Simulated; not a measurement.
# O4PdAuIn2, PBE: a self-consistent calculation at fixed positions

Program: an electronic-structure code (development build), plane waves with its own PAW datasets. The cell is a crystal's, with a point defect. It was generated, and needn't be a real material.

## Input

Lengths are in Å, energies in eV and positions fractional. Keys for the starting density, mixing and convergence are left out.

```yaml
crystal:
  lattice:
    - [1.629232, 2.769613, -0.039879]
    - [-1.693933, 2.806969, -0.088148]
    - [0.181282, -0.277609, 12.368777]
  atoms:
    - { symbol: O, position: [0.333796, 0.366996, 0.085701] }
    - { symbol: O, position: [0.642503, 0.610515, 0.578986] }
    - { symbol: O, position: [0.357872, 0.366551, 0.408623] }
    - { symbol: O, position: [0.650025, 0.740853, 0.918011] }
    - { symbol: Pd, position: [0.300456, 0.376935, 0.235404] }
    - { symbol: Au, position: [0.570856, 0.768193, 0.756416] }
    - { symbol: In, position: [0.071994, 0.936281, 0.9994] }
    - { symbol: In, position: [0.976144, 0.014975, 0.512586] }
kpoints:
  mp_grid: { grid: [6, 6, 2], shift: [0.5, 0.0, 0.0] }
magnetization:
  spin_polarized: false
scf:
  occupations: { method: fermi_dirac }
  lower_state_search: "off"
hamiltonian:
  pseudopotentials: { kind: paw }
  xc: pbe
basis:
  ecutwfc: 420
```

## Result

- Free energy: -33582.8351 eV per cell, -4197.8544 eV per atom (its zero depends on the PAW datasets)
- Energy extrapolated to zero smearing: -33582.8099 eV per cell
- Valence electrons: 87
- k-points at the start of the run: 36
- Spin: not polarised

Electrons near each atom are the smooth valence density's integral over a sphere (radii in Å: O 0.95, Pd 1.40, Au 1.40, In 1.40). The spheres may overlap, only waves up to 11 Å⁻¹ are summed, and the values aren't ionic charges.

| Atom | Electrons |
|---|---|
| O 1 | 5.80 |
| O 2 | 5.77 |
| O 3 | 5.60 |
| O 4 | 5.81 |
| Pd 5 | 17.32 |
| Au 6 | 17.82 |
| In 7 | 12.05 |
| In 8 | 11.91 |

Long-wave Fourier components of the smooth valence density, as its integral over the cell times exp(-iG·r), in electrons:

| h k l | d, Å | Re | Im |
|---|---|---|---|
| 0 0 1 | 12.355 | 2.40 | 1.45 |
| 0 0 2 | 6.178 | 0.38 | -2.86 |
| 0 0 3 | 4.119 | -5.04 | 1.34 |
| 0 0 4 | 3.089 | 28.7 | -0.43 |
| 0 1 0 | 2.881 | -2.25 | 6.15 |
| 0 1 -1 | 2.836 | 26.9 | -6.62 |
| 1 0 0 | 2.826 | -9.95 | -7.96 |
| 1 1 0 | 2.786 | -1.83 | 1.84 |
| 0 1 1 | 2.776 | -23.5 | 15.2 |
| 1 0 1 | 2.756 | -22.5 | -10.9 |
| 1 0 -1 | 2.754 | 21.0 | 0.60 |
| 1 1 -1 | 2.744 | -30.1 | 2.13 |
| 1 1 1 | 2.692 | 21.8 | 0.11 |
| 0 1 -2 | 2.660 | 18.2 | -3.10 |

This state isn't known to be the ground state.
